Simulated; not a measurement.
# Na4Au2As2, r2SCANh: a self-consistent calculation at fixed positions

Program: an electronic-structure code (development build), plane waves with its own PAW datasets. The cell is a known structure type with other elements put in, then strained and with its atoms displaced. It was generated, and needn't be a real material.

## Input

Lengths are in Å, energies in eV and positions fractional. Keys for the starting density, mixing and convergence are left out.

```yaml
crystal:
  lattice:
    - [4.051492, 3.486621, 0.043691]
    - [4.199414, -3.663284, 0.039411]
    - [-0.052849, -0.00325, -5.570083]
  atoms:
    - { symbol: Na, position: [0.683628, 0.967301, 0.727444] }
    - { symbol: Na, position: [0.332771, 0.092227, 0.198544] }
    - { symbol: Na, position: [0.935956, 0.684703, 0.267383] }
    - { symbol: Na, position: [0.011868, 0.267751, 0.764738] }
    - { symbol: Au, position: [0.510357, 0.514742, 0.020528] }
    - { symbol: Au, position: [0.500088, 0.514786, 0.519895] }
    - { symbol: As, position: [0.222093, 0.810437, 0.760767] }
    - { symbol: As, position: [0.78399, 0.165684, 0.26897] }
kpoints:
  mp_grid: { grid: [2, 2, 2], shift: [0, 0, 0] }
magnetization:
  spin_polarized: false
scf:
  occupations: { method: fermi_dirac, width: 0.0988 }
hamiltonian:
  pseudopotentials: { kind: paw }
  xc: r2scanh
basis:
  ecutwfc: 500
```

## Result

The hybrid ran on the mesh above. Its free energy and density were then corrected to a 4×3×3 mesh, by adding the change that an r2SCAN run showed between the two meshes.

- Free energy: -42010.6094 eV per cell, -5251.3262 eV per atom (its zero depends on the PAW datasets)
- Valence electrons: 104
- k-points at the start of the run: 8
- Spin: not polarised

Electrons near each atom are the smooth valence density's integral over a sphere (radii in Å: Na 1.40, Au 1.40, As 1.40). The spheres may overlap, only waves up to 11 Å⁻¹ are summed, and the values aren't ionic charges.

| Atom | Electrons |
|---|---|
| Na 1 | 8.39 |
| Na 2 | 8.44 |
| Na 3 | 8.33 |
| Na 4 | 8.35 |
| Au 5 | 17.95 |
| Au 6 | 17.96 |
| As 7 | 14.24 |
| As 8 | 14.17 |

Long-wave Fourier components of the smooth valence density, as the integral over the cell of the density times exp(-iG·r), in electrons:

| h k l | d, Å | Re | Im |
|---|---|---|---|
| 0 0 1 | 5.569 | 0.58 | 0.30 |
| 0 1 0 | 5.516 | -10.5 | 0.54 |
| 1 0 0 | 5.290 | -19.1 | 3.86 |
| 1 1 0 | 4.122 | 34.3 | -1.90 |
| 0 1 -1 | 3.942 | 13.2 | -2.80 |
| 0 1 1 | 3.896 | -11.6 | 0.93 |
| 1 0 -1 | 3.863 | -14.7 | -5.26 |
| 1 0 1 | 3.809 | 12.7 | -3.82 |
| 1 -1 0 | 3.572 | 7.49 | 3.13 |
| 1 1 -1 | 3.345 | -9.93 | -10.2 |
| 1 1 1 | 3.283 | 6.74 | 1.61 |
| 1 -1 -1 | 3.010 | 14.4 | -0.48 |
| 1 -1 1 | 3.005 | -13.1 | -6.84 |
| 0 0 2 | 2.785 | -21.5 | -5.07 |

This state isn't known to be the ground state.
